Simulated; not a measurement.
# Cs2CrCl4, r2SCAN: a self-consistent calculation at fixed positions

Program: an electronic-structure code (development build), plane waves with its own PAW datasets. The cell is a known structure type with other elements put in, at an estimated volume. It was generated, and needn't be a real material.

## Input

Lengths are in Å, energies in eV and positions fractional. Keys for the starting density, mixing and convergence are left out.

```yaml
crystal:
  lattice:
    - [0.0, 5.20351703, 0.0]
    - [5.20351703, 0.0, 0.0]
    - [2.60175851, 2.60175851, -7.978828]
  atoms:
    - { symbol: Cs, position: [0.362, 0.362, 0.276] }
    - { symbol: Cs, position: [0.638, 0.638, 0.724] }
    - { symbol: Cr, position: [0.0, 0.0, 0.0] }
    - { symbol: Cl, position: [0.6544, 0.1544, 0.6912] }
    - { symbol: Cl, position: [0.1544, 0.6544, 0.6912] }
    - { symbol: Cl, position: [0.3456, 0.8456, 0.3088] }
    - { symbol: Cl, position: [0.8456, 0.3456, 0.3088] }
kpoints:
  mp_grid: { grid: [4, 4, 3], shift: [0.5, 0.5, 0.5] }
magnetization:
  spin_polarized: false
scf:
  occupations: { method: fermi_dirac }
  lower_state_search: "off"
hamiltonian:
  pseudopotentials: { kind: paw }
  xc: r2scan
basis:
  ecutwfc: 500
```

## Result

- Free energy: -19083.7038 eV per cell, -2726.2434 eV per atom (its zero depends on the PAW datasets)
- Energy extrapolated to zero smearing: -19083.5150 eV per cell
- Valence electrons: 60
- k-points at the start of the run: 16
- Spin: not polarised

Electrons near each atom are the smooth valence density's integral over a sphere (radii in Å: Cs 1.40, Cr 1.40, Cl 1.28). The spheres may overlap, only waves up to 11 Å⁻¹ are summed, and the values aren't ionic charges.

| Atom | Electrons |
|---|---|
| Cs 1 | 6.95 |
| Cs 2 | 6.95 |
| Cr 3 | 12.43 |
| Cl 4 | 6.31 |
| Cl 5 | 6.31 |
| Cl 6 | 6.31 |
| Cl 7 | 6.31 |

Long-wave Fourier components of the smooth valence density, as its integral over the cell times exp(-iG·r), in electrons:

| h k l | d, Å | Re | Im |
|---|---|---|---|
| 0 0 1 | 7.979 | 1.03 | 0.00 |
| 0 1 0 | 4.947 | 4.01 | 0.00 |
| 0 1 1 | 4.947 | 4.01 | 0.00 |
| 1 0 0 | 4.947 | 4.01 | 0.00 |
| 1 0 1 | 4.947 | 4.01 | 0.00 |
| 0 0 2 | 3.989 | -12.8 | 0.00 |
| 0 1 2 | 3.720 | 17.8 | 0.00 |
| 0 1 -1 | 3.720 | 17.8 | 0.00 |
| 1 0 2 | 3.720 | 17.8 | 0.00 |
| 1 0 -1 | 3.720 | 17.8 | 0.00 |
| 1 1 1 | 3.679 | 0.78 | 0.00 |
| 1 -1 0 | 3.679 | 0.78 | 0.00 |
| 1 -1 1 | 3.341 | 14.5 | 0.00 |
| 1 -1 -1 | 3.341 | 14.5 | 0.00 |

This state isn't known to be the ground state.
